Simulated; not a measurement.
# Re2, PBE: a self-consistent calculation at fixed positions

Program: an electronic-structure code (development build), plane waves with its own PAW datasets. The system is an isolated atom, molecule or cluster in a periodic box.

## Input

Lengths are in Å, energies in eV and positions fractional. Keys for the starting density, mixing and convergence are left out.

```yaml
crystal:
  lattice:
    - [12.364411, 0.0, 0.0]
    - [0.0, 13.086741, 0.0]
    - [0.0, 0.0, 11.190104]
  atoms:
    - { symbol: Re, position: [0.716185, 0.974542, 0.340516] }
    - { symbol: Re, position: [0.572647, 0.217453, 0.333866] }
kpoints:
  mp_grid: { grid: [1, 1, 1], shift: [0.0, 0.0, 0.0] }
magnetization:
  spin_polarized: false
scf:
  occupations: { method: gaussian, width: 0.0459 }
  lower_state_search: "off"
hamiltonian:
  pseudopotentials: { kind: paw }
  xc: pbe
basis:
  ecutwfc: 420
```

## Result

- Free energy: -21715.1415 eV per cell, -10857.5707 eV per atom (its zero depends on the PAW datasets)
- Energy extrapolated to zero smearing: -21715.1097 eV per cell
- Valence electrons: 30
- k-points at the start of the run: 1
- Spin: not polarised

Electrons near each atom are the smooth valence density's integral over a sphere (radii in Å: Re 1.40). The spheres may overlap, only waves up to 11 Å⁻¹ are summed, and the values aren't ionic charges.

| Atom | Electrons |
|---|---|
| Re 1 | 12.86 |
| Re 2 | 12.86 |

Long-wave Fourier components of the smooth valence density, as its integral over the cell times exp(-iG·r), in electrons:

| h k l | d, Å | Re | Im |
|---|---|---|---|
| 0 1 0 | 13.087 | 17.3 | -11.9 |
| 1 0 0 | 12.364 | -15.9 | 20.4 |
| 0 0 1 | 11.190 | -14.8 | -24.2 |
| 1 1 0 | 8.988 | -1.58 | 26.2 |
| 1 -1 0 | 8.988 | -9.43 | 2.96 |
| 0 1 1 | 8.505 | -18.5 | -8.26 |
| 0 1 -1 | 8.505 | 1.08 | 19.5 |
| 1 0 1 | 8.297 | 24.1 | 2.80 |
| 1 0 -1 | 8.297 | -8.71 | -23.2 |
| 1 1 1 | 7.007 | 22.2 | -11.8 |
| 1 1 -1 | 7.007 | -20.3 | -14.1 |
| 1 -1 1 | 7.007 | 6.68 | 5.84 |
| 1 -1 -1 | 7.007 | 2.38 | -9.59 |
| 0 2 0 | 6.543 | 0.50 | -1.30 |

This state isn't known to be the ground state.
